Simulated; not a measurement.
# CuZr2As3, a composed functional: a self-consistent calculation at fixed positions

Program: an electronic-structure code (development build), plane waves with its own PAW datasets. The cell is a known structure type with other elements put in, then strained and with its atoms displaced. It was generated, and needn't be a real material.

## Input

Lengths are in Å, energies in eV and positions fractional. Keys for the starting density, mixing and convergence are left out.

```yaml
crystal:
  lattice:
    - [3.801569, -0.034525, -0.062434]
    - [-0.034525, 3.864641, 0.003629]
    - [-0.137802, 0.00801, 8.316366]
  atoms:
    - { symbol: Cu, position: [0.019813, 0.023459, 0.008116] }
    - { symbol: Zr, position: [0.006, 0.464292, 0.781692] }
    - { symbol: Zr, position: [0.507956, 0.050865, 0.290861] }
    - { symbol: As, position: [0.503253, 0.437421, 0.982754] }
    - { symbol: As, position: [0.036865, 0.482345, 0.394617] }
    - { symbol: As, position: [0.497372, 0.966397, 0.631939] }
kpoints:
  mp_grid: { grid: [5, 5, 2], shift: [0.5, 0.5, 0.5] }
magnetization:
  spin_polarized: false
scf:
  occupations: { method: gaussian, width: 0.0507 }
  lower_state_search: "off"
hamiltonian:
  pseudopotentials: { kind: paw }
  xc: { exchange: { slater: 0.82, b88: 0.18 }, correlation: pbesol }
basis:
  ecutwfc: 420
```

## Result

- Free energy: -28990.9976 eV per cell, -4831.8329 eV per atom (its zero depends on the PAW datasets)
- Energy extrapolated to zero smearing: -28990.9956 eV per cell
- Valence electrons: 88
- k-points at the start of the run: 25
- Spin: not polarised

Electrons near each atom are the smooth valence density's integral over a sphere (radii in Å: Cu 1.40, Zr 1.40, As 1.40). The spheres may overlap, only waves up to 11 Å⁻¹ are summed, and the values aren't ionic charges.

| Atom | Electrons |
|---|---|
| Cu 1 | 18.61 |
| Zr 2 | 10.13 |
| Zr 3 | 9.92 |
| As 4 | 14.28 |
| As 5 | 14.05 |
| As 6 | 13.95 |

Long-wave Fourier components of the smooth valence density, as its integral over the cell times exp(-iG·r), in electrons:

| h k l | d, Å | Re | Im |
|---|---|---|---|
| 0 0 1 | 8.313 | 11.0 | 2.50 |
| 0 0 2 | 4.157 | 15.5 | 7.70 |
| 0 1 0 | 3.864 | 4.64 | -9.75 |
| 1 0 0 | 3.800 | 4.03 | -4.49 |
| 0 1 1 | 3.506 | 0.72 | -6.89 |
| 0 1 -1 | 3.502 | 6.18 | -6.78 |
| 1 0 -1 | 3.500 | 7.49 | 3.60 |
| 1 0 1 | 3.413 | 5.52 | -3.18 |
| 1 0 -2 | 2.852 | 5.60 | -16.9 |
| 0 1 2 | 2.832 | 7.48 | -25.1 |
| 0 1 -2 | 2.828 | -2.52 | 18.0 |
| 0 0 3 | 2.771 | 34.9 | -2.57 |
| 1 0 2 | 2.760 | 9.02 | 12.3 |
| 1 -1 0 | 2.734 | -5.58 | 1.48 |

This state isn't known to be the ground state.
